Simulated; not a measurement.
# Mn2As2Ho2, a composed functional: a self-consistent calculation at fixed positions

Program: an electronic-structure code (development build), plane waves with its own PAW datasets. The cell is a known structure type with other elements put in, then strained and with its atoms displaced. It was generated, and needn't be a real material.

## Input

Lengths are in Å, energies in eV and positions fractional. Keys for the starting density, mixing and convergence are left out.

```yaml
crystal:
  lattice:
    - [4.463151, -0.081828, 0.0092]
    - [-0.081828, 4.577354, -0.043062]
    - [0.01326, -0.062066, 6.651075]
  atoms:
    - { symbol: Mn, position: [0.02685, 0.974511, 0.992892] }
    - { symbol: Mn, position: [0.515936, 0.490023, 0.977891] }
    - { symbol: As, position: [0.997847, 0.515372, 0.76263] }
    - { symbol: As, position: [0.472337, 0.970283, 0.242496] }
    - { symbol: Ho, position: [0.017465, 0.969846, 0.506547] }
    - { symbol: Ho, position: [0.504651, 0.484768, 0.472881] }
kpoints:
  mp_grid: { grid: [4, 4, 3], shift: [0.5, 0.5, 0.0] }
magnetization:
  spin_polarized: false
scf:
  occupations: { method: fermi_dirac }
  lower_state_search: "off"
hamiltonian:
  pseudopotentials: { kind: paw }
  xc: { exchange: pbe, correlation: lda }
basis:
  ecutwfc: 420
```

## Result

- Free energy: -40425.0980 eV per cell, -6737.5163 eV per atom (its zero depends on the PAW datasets)
- Energy extrapolated to zero smearing: -40424.3331 eV per cell
- Valence electrons: 102
- k-points at the start of the run: 24
- Spin: not polarised

Electrons near each atom are the smooth valence density's integral over a sphere (radii in Å: Mn 1.40, As 1.40, Ho 1.40). The spheres may overlap, only waves up to 11 Å⁻¹ are summed, and the values aren't ionic charges.

| Atom | Electrons |
|---|---|
| Mn 1 | 14.10 |
| Mn 2 | 14.07 |
| As 3 | 14.27 |
| As 4 | 14.29 |
| Ho 5 | 19.20 |
| Ho 6 | 19.18 |

Long-wave Fourier components of the smooth valence density, as its integral over the cell times exp(-iG·r), in electrons:

| h k l | d, Å | Re | Im |
|---|---|---|---|
| 0 0 1 | 6.650 | -8.14 | 0.08 |
| 0 1 0 | 4.574 | -0.50 | 6.36 |
| 1 0 0 | 4.461 | -0.04 | -4.20 |
| 0 1 -1 | 3.802 | -1.08 | 20.5 |
| 0 1 1 | 3.736 | 0.26 | -20.7 |
| 1 0 1 | 3.711 | -1.83 | 25.2 |
| 1 0 -1 | 3.699 | 2.32 | -24.4 |
| 0 0 2 | 3.325 | 28.4 | 8.44 |
| 1 -1 0 | 3.253 | 27.9 | -12.4 |
| 1 1 0 | 3.138 | 29.3 | -1.27 |
| 1 -1 1 | 2.941 | -5.96 | 0.77 |
| 1 -1 -1 | 2.904 | -8.86 | 0.35 |
| 1 1 -1 | 2.849 | -3.07 | -2.07 |
| 1 1 1 | 2.826 | -11.2 | -2.86 |

This state isn't known to be the ground state.
